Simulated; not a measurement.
# Cd4P6Br2, a composed functional: a self-consistent calculation at fixed positions

Program: an electronic-structure code (development build), plane waves with its own PAW datasets. The cell is strained, with displaced atoms. It was generated, and needn't be a real material.

## Input

Lengths are in Å, energies in eV and positions fractional. Keys for the starting density, mixing and convergence are left out.

```yaml
crystal:
  lattice:
    - [4.055097, 4.562245, -0.001761]
    - [4.053763, -4.561059, -0.000686]
    - [1.35466, 0.001075, -7.440954]
  atoms:
    - { symbol: Cd, position: [0.171243, 0.843654, 0.977723] }
    - { symbol: Cd, position: [0.847413, 0.121941, 0.484471] }
    - { symbol: Cd, position: [0.643643, 0.364084, 0.896489] }
    - { symbol: Cd, position: [0.354831, 0.6566, 0.440876] }
    - { symbol: P, position: [0.134485, 0.144825, 0.684717] }
    - { symbol: P, position: [0.071547, 0.140765, 0.204094] }
    - { symbol: P, position: [0.025994, 0.426207, 0.981585] }
    - { symbol: P, position: [0.445901, 0.010399, 0.471332] }
    - { symbol: P, position: [0.395646, 0.323522, 0.205158] }
    - { symbol: P, position: [0.329791, 0.436304, 0.723306] }
    - { symbol: Br, position: [0.617533, 0.898889, 0.983316] }
    - { symbol: Br, position: [0.876389, 0.573004, 0.440461] }
kpoints:
  mp_grid: { grid: [3, 3, 3], shift: [0.0, 0.0, 0.0] }
magnetization:
  spin_polarized: false
scf:
  occupations: { method: fermi_dirac, width: 0.1218 }
  lower_state_search: "off"
hamiltonian:
  pseudopotentials: { kind: paw }
  xc: { exchange: b88, correlation: vwn5 }
basis:
  ecutwfc: 420
```

## Result

- Free energy: -43630.0952 eV per cell, -3635.8413 eV per atom (its zero depends on the PAW datasets)
- Energy extrapolated to zero smearing: -43630.0879 eV per cell
- Valence electrons: 124
- k-points at the start of the run: 14
- Spin: not polarised

Electrons near each atom are the smooth valence density's integral over a sphere (radii in Å: Cd 1.40, P 1.39, Br 1.40). The spheres may overlap, only waves up to 11 Å⁻¹ are summed, and the values aren't ionic charges.

| Atom | Electrons |
|---|---|
| Cd 1 | 18.71 |
| Cd 2 | 18.97 |
| Cd 3 | 18.83 |
| Cd 4 | 19.01 |
| P 5 | 4.67 |
| P 6 | 4.77 |
| P 7 | 4.50 |
| P 8 | 4.60 |
| P 9 | 4.51 |
| P 10 | 4.83 |
| Br 11 | 6.14 |
| Br 12 | 6.15 |

Long-wave Fourier components of the smooth valence density, as its integral over the cell times exp(-iG·r), in electrons:

| h k l | d, Å | Re | Im |
|---|---|---|---|
| 0 0 1 | 7.441 | -2.21 | 3.28 |
| 1 0 0 | 6.006 | -2.13 | -5.65 |
| 0 1 0 | 6.005 | 0.61 | -3.22 |
| 1 0 1 | 5.017 | -8.33 | -7.37 |
| 0 1 1 | 5.015 | 7.64 | -2.19 |
| 1 -1 0 | 4.562 | -15.1 | 4.01 |
| 0 1 -1 | 4.392 | -9.44 | 5.25 |
| 1 0 -1 | 4.392 | 5.18 | -1.30 |
| 1 1 0 | 3.989 | 48.4 | -2.77 |
| 1 -1 1 | 3.889 | 12.1 | -44.9 |
| 1 -1 -1 | 3.889 | -15.6 | -44.5 |
| 1 1 1 | 3.812 | -2.29 | 3.54 |
| 0 0 2 | 3.720 | 48.0 | 31.6 |
| 1 0 2 | 3.373 | -1.81 | -9.01 |

This state isn't known to be the ground state.
